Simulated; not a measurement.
# O2NiNa, PBE0: a self-consistent calculation at fixed positions

Program: an electronic-structure code (development build), plane waves with its own PAW datasets. The cell matches entry 4124638 of the Crystallography Open Database, at 1.042 times its volume per atom.

## Input

Lengths are in Å, energies in eV and positions fractional. Keys for the starting density, mixing and convergence are left out.

```yaml
crystal:
  lattice:
    - [2.70188429, 1.44979157, 0.0]
    - [2.70188429, -1.44979157, 0.0]
    - [1.98475452, 0.0, -5.3084676]
  atoms:
    - { symbol: O, position: [0.278, 0.278, 0.205] }
    - { symbol: O, position: [0.722, 0.722, 0.795] }
    - { symbol: Ni, position: [0.0, 0.0, 0.0], spin: 2.0 }
    - { symbol: Na, position: [0.5, 0.5, 0.5] }
kpoints:
  mp_grid: { grid: [7, 7, 4], shift: [0, 0, 0] }
magnetization:
  spin_polarized: true
scf:
  occupations: { method: fermi_dirac, width: 0.0806 }
hamiltonian:
  pseudopotentials: { kind: paw }
  xc: pbe0
basis:
  ecutwfc: 420
```

## Result

- Free energy: -8459.1983 eV per cell, -2114.7996 eV per atom (its zero depends on the PAW datasets)
- Energy extrapolated to zero smearing: -8459.1983 eV per cell
- Valence electrons: 39
- k-points at the start of the run: 60
- Spin: collinear
- Total spin moment of the cell: about 1.0 μB

Electrons near each atom are the smooth valence density's integral over a sphere (radii in Å: O 0.95, Ni 1.38, Na 1.40). The spheres may overlap, only waves up to 11 Å⁻¹ are summed, and the values aren't ionic charges. The spin moments are the program's own, from other spheres that don't overlap.

| Atom | Electrons | Spin moment, μB |
|---|---|---|
| O 1 | 5.66 | 0.00 |
| O 2 | 5.66 | 0.00 |
| Ni 3 | 17.83 | 0.98 |
| Na 4 | 8.58 | 0.00 |

Long-wave Fourier components of the smooth valence density, as its integral over the cell times exp(-iG·r), in electrons:

| h k l | d, Å | Re | Im |
|---|---|---|---|
| 0 0 1 | 5.309 | 11.2 | 0.00 |
| 1 1 1 | 2.678 | 6.86 | 0.00 |
| 0 0 2 | 2.654 | 11.9 | 0.00 |
| 1 1 0 | 2.531 | 11.0 | 0.00 |
| 0 1 0 | 2.516 | 4.67 | 0.00 |
| 1 0 0 | 2.516 | 4.67 | 0.00 |
| 0 1 1 | 2.444 | 10.5 | 0.00 |
| 1 0 1 | 2.444 | 10.5 | 0.00 |
| 1 1 2 | 2.272 | 24.1 | 0.00 |
| 0 1 -1 | 2.134 | 22.5 | 0.00 |
| 1 0 -1 | 2.134 | 22.5 | 0.00 |
| 1 1 -1 | 2.026 | 1.57 | 0.00 |
| 0 1 2 | 2.009 | 2.86 | 0.00 |
| 1 0 2 | 2.009 | 2.86 | 0.00 |

This state isn't known to be the ground state.
